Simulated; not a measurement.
# Ta4Te8Co3Ir, r2SCAN: a self-consistent calculation at fixed positions

Program: an electronic-structure code (development build), plane waves with its own PAW datasets. The cell is a crystal's, with a point defect. It was generated, and needn't be a real material.

## Input

Lengths are in Å, energies in eV and positions fractional. Keys for the starting density, mixing and convergence are left out.

```yaml
crystal:
  lattice:
    - [8.00945, -0.01752, -0.003502]
    - [-0.013463, 6.181308, -0.008685]
    - [-3.454419, -0.002097, 6.871904]
  atoms:
    - { symbol: Ta, position: [0.490444, 0.483819, 0.203793] }
    - { symbol: Ta, position: [0.508981, 0.99193, 0.288905] }
    - { symbol: Ta, position: [0.502411, 0.51675, 0.800633] }
    - { symbol: Ta, position: [0.490215, 0.011453, 0.694416] }
    - { symbol: Te, position: [0.167404, 0.75478, 0.090295] }
    - { symbol: Te, position: [0.837813, 0.258829, 0.413092] }
    - { symbol: Te, position: [0.829346, 0.261404, 0.925158] }
    - { symbol: Te, position: [0.172748, 0.741971, 0.582916] }
    - { symbol: Te, position: [0.712584, 0.744016, 0.620382] }
    - { symbol: Te, position: [0.266867, 0.244099, 0.867495] }
    - { symbol: Te, position: [0.27143, 0.248514, 0.358991] }
    - { symbol: Te, position: [0.734374, 0.750766, 0.13265] }
    - { symbol: Co, position: [0.404018, 0.654609, 0.446704] }
    - { symbol: Ir, position: [0.600754, 0.153244, 0.051468] }
    - { symbol: Co, position: [0.596344, 0.348248, 0.560657] }
    - { symbol: Co, position: [0.399105, 0.835457, 0.953024] }
kpoints:
  mp_grid: { grid: [3, 3, 3], shift: [0.5, 0.5, 0.0] }
magnetization:
  spin_polarized: false
scf:
  occupations: { method: fermi_dirac, width: 0.0137 }
  lower_state_search: "off"
hamiltonian:
  pseudopotentials: { kind: paw }
  xc: r2scan
basis:
  ecutwfc: 500
```

## Result

- Free energy: -123081.7681 eV per cell, -7692.6105 eV per atom (its zero depends on the PAW datasets)
- Energy extrapolated to zero smearing: -123081.7642 eV per cell
- Valence electrons: 248
- k-points at the start of the run: 14
- Spin: not polarised

Electrons near each atom are the smooth valence density's integral over a sphere (radii in Å: Ta 1.40, Te 1.40, Co 1.39, Ir 1.40). The spheres may overlap, only waves up to 11 Å⁻¹ are summed, and the values aren't ionic charges.

| Atom | Electrons |
|---|---|
| Ta 1 | 11.36 |
| Ta 2 | 11.45 |
| Ta 3 | 11.39 |
| Ta 4 | 11.36 |
| Te 5 | 14.23 |
| Te 6 | 14.21 |
| Te 7 | 14.29 |
| Te 8 | 14.25 |
| Te 9 | 14.43 |
| Te 10 | 14.39 |
| Te 11 | 14.33 |
| Te 12 | 14.34 |
| Co 13 | 17.46 |
| Ir 14 | 16.75 |
| Co 15 | 17.29 |
| Co 16 | 17.36 |

Long-wave Fourier components of the smooth valence density, as its integral over the cell times exp(-iG·r), in electrons:

| h k l | d, Å | Re | Im |
|---|---|---|---|
| 1 0 0 | 7.154 | -77.0 | -1.54 |
| 0 0 1 | 6.870 | -0.05 | -2.68 |
| 1 0 -1 | 6.677 | 1.58 | 1.78 |
| 0 1 0 | 6.181 | -3.23 | 1.37 |
| 1 -1 0 | 4.689 | -21.4 | 1.15 |
| 1 1 0 | 4.665 | 22.9 | -4.80 |
| 0 1 -1 | 4.602 | 20.0 | 1.24 |
| 0 1 1 | 4.589 | 20.9 | -1.87 |
| 1 -1 -1 | 4.541 | -21.3 | -0.62 |
| 1 1 -1 | 4.531 | -21.4 | -1.78 |
| 1 0 1 | 4.117 | 2.66 | -2.94 |
| 2 0 -1 | 3.992 | -6.59 | 2.01 |
| 1 0 -2 | 3.843 | -24.7 | 0.07 |
| 2 0 0 | 3.577 | -14.4 | 1.44 |

This state isn't known to be the ground state.
